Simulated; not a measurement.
# SO4Cu, PBE +U: a self-consistent calculation at fixed positions

Program: an electronic-structure code (development build), plane waves with its own PAW datasets. The cell is a known structure type with other elements put in, at an estimated volume. It was generated, and needn't be a real material.

## Input

Lengths are in Å, energies in eV and positions fractional. Keys for the starting density, mixing and convergence are left out.

```yaml
crystal:
  lattice:
    - [0.0, 3.561644, 3.561644]
    - [3.561644, 0.0, 3.561644]
    - [3.561644, 3.561644, 0.0]
  symmetry: { detect: false, time_reversal: true }
  atoms:
    - { symbol: S, position: [0.0, 0.0, 0.0] }
    - { symbol: O, position: [0.88, 0.88, 0.88] }
    - { symbol: O, position: [0.88, 0.88, 0.36] }
    - { symbol: O, position: [0.36, 0.88, 0.88] }
    - { symbol: O, position: [0.88, 0.36, 0.88] }
    - { symbol: Cu, position: [0.75, 0.75, 0.75], spin: 1.0 }
kpoints:
  mp_grid: { grid: [5, 5, 5], shift: [0.0, 0.0, 0.0] }
magnetization:
  spin_polarized: true
scf:
  occupations: { method: fermi_dirac, width: 0.0427 }
  lower_state_search: standard
hamiltonian:
  pseudopotentials: { kind: paw }
  xc: pbe
  hubbard:
    projectors: all-electron-ortho-atomic
    sites: [{ species: Cu, l: d, u_eff: 6.23 }]
    double_counting: amf
basis:
  ecutwfc: 420
```

## Result

- Free energy: -9788.6579 eV per cell, -1631.4430 eV per atom (its zero depends on the PAW datasets)
- Energy extrapolated to zero smearing: -9788.6579 eV per cell
- Valence electrons: 49
- k-points at the start of the run: 63
- Spin: collinear
- Total spin moment of the cell: about 1.0 μB

Electrons near each atom are the smooth valence density's integral over a sphere (radii in Å: S 1.32, O 0.95, Cu 1.40). The spheres may overlap, only waves up to 11 Å⁻¹ are summed, and the values aren't ionic charges. The spin moments are the program's own, from other spheres that don't overlap.

| Atom | Electrons | Spin moment, μB |
|---|---|---|
| S 1 | 10.14 | 0.01 |
| O 2 | 6.18 | 0.02 |
| O 3 | 6.18 | 0.02 |
| O 4 | 6.18 | 0.02 |
| O 5 | 6.18 | 0.02 |
| Cu 6 | 22.70 | 0.74 |

Eigenvalues of the Hubbard occupation matrices (spin up; spin down):

- Cu 6 3d: 0.97 0.97 0.98 0.98 0.98; 0.20 0.97 0.97 0.99 0.99

Long-wave Fourier components of the smooth valence density, as its integral over the cell times exp(-iG·r), in electrons:

| h k l | d, Å | Re | Im |
|---|---|---|---|
| 0 0 1 | 4.113 | 11.4 | 22.7 |
| 0 1 0 | 4.113 | 11.4 | 22.7 |
| 1 0 0 | 4.113 | 11.4 | 22.7 |
| 1 1 1 | 4.113 | 11.4 | -22.7 |
| 0 1 1 | 3.562 | -11.2 | 0.00 |
| 1 0 1 | 3.562 | -11.1 | 0.00 |
| 1 1 0 | 3.562 | -11.2 | 0.00 |
| 1 2 1 | 2.518 | 14.7 | 0.00 |
| 2 1 1 | 2.518 | 14.7 | 0.00 |
| 0 1 -1 | 2.518 | 14.7 | 0.00 |
| 1 0 -1 | 2.518 | 14.7 | 0.00 |
| 1 1 2 | 2.518 | 14.7 | 0.00 |
| 1 -1 0 | 2.518 | 14.7 | 0.00 |
| 0 1 2 | 2.148 | -3.56 | -7.07 |

This state isn't known to be the ground state.
